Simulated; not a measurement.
# O4Al2Rb2, PBE: a self-consistent calculation at fixed positions

Program: an electronic-structure code (development build), plane waves with its own PAW datasets. The cell is strained, with displaced atoms. It was generated, and needn't be a real material.

## Input

Lengths are in Å, energies in eV and positions fractional. Keys for the starting density, mixing and convergence are left out.

```yaml
crystal:
  lattice:
    - [-0.00399, 3.923797, 3.821718]
    - [3.863679, -0.000207, 3.817936]
    - [4.040607, 4.096943, -0.177136]
  atoms:
    - { symbol: O, position: [0.133103, 0.12438, 0.125183] }
    - { symbol: O, position: [0.624544, 0.133664, 0.120365] }
    - { symbol: O, position: [0.120208, 0.126075, 0.613779] }
    - { symbol: O, position: [0.128569, 0.625692, 0.115787] }
    - { symbol: Al, position: [0.994697, 0.996482, 0.995547] }
    - { symbol: Al, position: [0.248352, 0.242253, 0.25857] }
    - { symbol: Rb, position: [0.508321, 0.495833, 0.495373] }
    - { symbol: Rb, position: [0.742127, 0.760408, 0.750073] }
kpoints:
  mp_grid: { grid: [4, 4, 4], shift: [0.5, 0.0, 0.5] }
magnetization:
  spin_polarized: false
scf:
  occupations: { method: fermi_dirac }
  lower_state_search: "off"
hamiltonian:
  pseudopotentials: { kind: paw }
  xc: pbe
basis:
  ecutwfc: 420
```

## Result

- Free energy: -9888.8822 eV per cell, -1236.1103 eV per atom (its zero depends on the PAW datasets)
- Energy extrapolated to zero smearing: -9888.8822 eV per cell
- Valence electrons: 48
- k-points at the start of the run: 32
- Spin: not polarised

Electrons near each atom are the smooth valence density's integral over a sphere (radii in Å: O 0.95, Al 1.40, Rb 1.40). The spheres may overlap, only waves up to 11 Å⁻¹ are summed, and the values aren't ionic charges.

| Atom | Electrons |
|---|---|
| O 1 | 5.86 |
| O 2 | 5.89 |
| O 3 | 5.82 |
| O 4 | 5.87 |
| Al 5 | 4.88 |
| Al 6 | 5.40 |
| Rb 7 | 7.47 |
| Rb 8 | 7.47 |

Long-wave Fourier components of the smooth valence density, as the integral over the cell of the density times exp(-iG·r), in electrons:

| h k l | d, Å | Re | Im |
|---|---|---|---|
| 0 0 1 | 4.772 | 3.05 | -3.15 |
| 1 0 0 | 4.505 | 2.56 | -2.85 |
| 0 1 0 | 4.497 | 3.27 | -3.36 |
| 1 1 1 | 4.494 | 2.28 | 3.68 |
| 1 0 1 | 4.005 | -0.80 | -0.38 |
| 0 1 1 | 3.948 | -0.75 | 0.67 |
| 1 1 0 | 3.903 | 0.29 | -0.03 |
| 1 1 2 | 2.873 | 8.58 | 0.00 |
| 0 1 -1 | 2.856 | 8.44 | 0.08 |
| 1 0 -1 | 2.840 | 8.33 | -0.35 |
| 1 -1 0 | 2.755 | 7.85 | -0.13 |
| 2 1 1 | 2.738 | 7.80 | 1.09 |
| 1 2 1 | 2.716 | 7.67 | 0.00 |
| 1 0 2 | 2.475 | -7.91 | -8.95 |

This state isn't known to be the ground state.
